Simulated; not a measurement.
# CdCl2O2H4, a composed functional: a self-consistent calculation at fixed positions

Program: an electronic-structure code (development build), plane waves with its own PAW datasets. The cell is a known structure type with other elements put in, at an estimated volume. It was generated, and needn't be a real material.

## Input

Lengths are in Å, energies in eV and positions fractional. Keys for the starting density, mixing and convergence are left out.

```yaml
crystal:
  lattice:
    - [3.853942, 4.577499, 0.0]
    - [3.853942, -4.577499, 0.0]
    - [0.578835, 0.0, -3.796016]
  atoms:
    - { symbol: Cd, position: [0.0, 0.0, 0.0] }
    - { symbol: Cl, position: [0.24089, 0.24089, 0.4415] }
    - { symbol: Cl, position: [0.75911, 0.75911, 0.5585] }
    - { symbol: O, position: [0.24432, 0.75568, 0.0] }
    - { symbol: O, position: [0.75568, 0.24432, 0.0] }
    - { symbol: H, position: [0.408189, 0.786764, 0.889308] }
    - { symbol: H, position: [0.213236, 0.591811, 0.110692] }
    - { symbol: H, position: [0.591811, 0.213236, 0.110692] }
    - { symbol: H, position: [0.786764, 0.408189, 0.889308] }
kpoints:
  mp_grid: { grid: [3, 3, 5], shift: [0.0, 0.0, 0.0] }
magnetization:
  spin_polarized: false
scf:
  occupations: { method: methfessel_paxton, width: 0.0129 }
  lower_state_search: "off"
hamiltonian:
  pseudopotentials: { kind: paw }
  xc: { exchange: r2scan, correlation: pbe }
basis:
  ecutwfc: 500
```

## Result

- Free energy: -11641.3325 eV per cell, -1293.4814 eV per atom (its zero depends on the PAW datasets)
- Energy extrapolated to zero smearing: -11641.3325 eV per cell
- Valence electrons: 50
- k-points at the start of the run: 16
- Spin: not polarised

Electrons near each atom are the smooth valence density's integral over a sphere (radii in Å: Cd 1.40, Cl 1.28, O 0.95, H 0.66). The spheres may overlap, only waves up to 11 Å⁻¹ are summed, and the values aren't ionic charges.

| Atom | Electrons |
|---|---|
| Cd 1 | 18.57 |
| Cl 2 | 6.26 |
| Cl 3 | 6.26 |
| O 4 | 5.97 |
| O 5 | 5.97 |
| H 6 | 0.94 |
| H 7 | 0.94 |
| H 8 | 0.94 |
| H 9 | 0.94 |

Long-wave Fourier components of the smooth valence density, as the integral over the cell of the density times exp(-iG·r), in electrons:

| h k l | d, Å | Re | Im |
|---|---|---|---|
| 0 1 0 | 5.857 | 17.7 | 0.00 |
| 1 0 0 | 5.857 | 17.7 | 0.00 |
| 1 -1 0 | 4.577 | 14.2 | 0.00 |
| 1 1 0 | 3.810 | 17.2 | 0.00 |
| 0 0 1 | 3.796 | 18.4 | 0.00 |
| 0 1 1 | 3.369 | 10.5 | 0.00 |
| 1 0 1 | 3.369 | 10.5 | 0.00 |
| 0 1 -1 | 3.029 | 15.9 | 0.00 |
| 1 0 -1 | 3.029 | 15.9 | 0.00 |
| 0 2 0 | 2.928 | -3.03 | 0.00 |
| 2 0 0 | 2.928 | -3.03 | 0.00 |
| 1 -1 1 | 2.922 | -3.02 | 0.00 |
| 1 -1 -1 | 2.922 | -3.02 | 0.00 |
| 1 1 1 | 2.918 | 29.6 | 0.00 |

This state isn't known to be the ground state.
